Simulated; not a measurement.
# F4As2, a composed functional: a self-consistent calculation at fixed positions

Program: an electronic-structure code (development build), plane waves with its own PAW datasets. The cell is a known structure type with other elements put in, at an estimated volume. It was generated, and needn't be a real material.

## Input

Lengths are in Å, energies in eV and positions fractional. Keys for the starting density, mixing and convergence are left out.

```yaml
crystal:
  lattice:
    - [5.093406, 0.0, 0.0]
    - [0.0, 5.093406, 0.0]
    - [0.0, 0.0, 3.430599]
  atoms:
    - { symbol: F, position: [0.305, 0.305, 0.0] }
    - { symbol: F, position: [0.195, 0.805, 0.5] }
    - { symbol: F, position: [0.695, 0.695, 0.0] }
    - { symbol: F, position: [0.805, 0.195, 0.5] }
    - { symbol: As, position: [0.0, 0.0, 0.0] }
    - { symbol: As, position: [0.5, 0.5, 0.5] }
kpoints:
  mp_grid: { grid: [2, 2, 4], shift: [0, 0, 0] }
magnetization:
  spin_polarized: false
scf:
  occupations: { method: fermi_dirac, width: 0.0177 }
hamiltonian:
  pseudopotentials: { kind: paw }
  xc: { exchange: pbesol, correlation: pbesol, exx: { coeff: 0.322 } }
basis:
  ecutwfc: 420
```

## Result

The hybrid ran on the mesh above. Its free energy and density were then corrected to a 4×4×5 mesh, by adding the change that a PBEsol run showed between the two meshes.

- Free energy: -12867.2975 eV per cell, -2144.5496 eV per atom (its zero depends on the PAW datasets)
- Valence electrons: 58
- k-points at the start of the run: 9
- Spin: not polarised

Electrons near each atom are the smooth valence density's integral over a sphere (radii in Å: F 0.96, As 1.40). The spheres may overlap, only waves up to 11 Å⁻¹ are summed, and the values aren't ionic charges.

| Atom | Electrons |
|---|---|
| F 1 | 6.70 |
| F 2 | 6.70 |
| F 3 | 6.70 |
| F 4 | 6.70 |
| As 5 | 13.51 |
| As 6 | 13.51 |

Long-wave Fourier components of the smooth valence density, as its integral over the cell times exp(-iG·r), in electrons:

| h k l | d, Å | Re | Im |
|---|---|---|---|
| 1 1 0 | 3.602 | 24.4 | 0.00 |
| 1 -1 0 | 3.602 | 24.4 | 0.00 |
| 0 1 1 | 2.845 | 11.9 | 0.00 |
| 0 1 -1 | 2.845 | 11.9 | 0.00 |
| 1 0 1 | 2.845 | 11.9 | 0.00 |
| 1 0 -1 | 2.845 | 11.9 | 0.00 |
| 0 2 0 | 2.547 | 2.41 | 0.00 |
| 2 0 0 | 2.547 | 2.41 | 0.00 |
| 1 1 1 | 2.484 | -17.1 | 0.00 |
| 1 1 -1 | 2.484 | -17.1 | 0.00 |
| 1 -1 1 | 2.484 | 17.1 | 0.00 |
| 1 -1 -1 | 2.484 | 17.1 | 0.00 |
| 1 2 0 | 2.278 | 11.0 | 0.00 |
| 1 -2 0 | 2.278 | -11.0 | 0.00 |

This state isn't known to be the ground state.
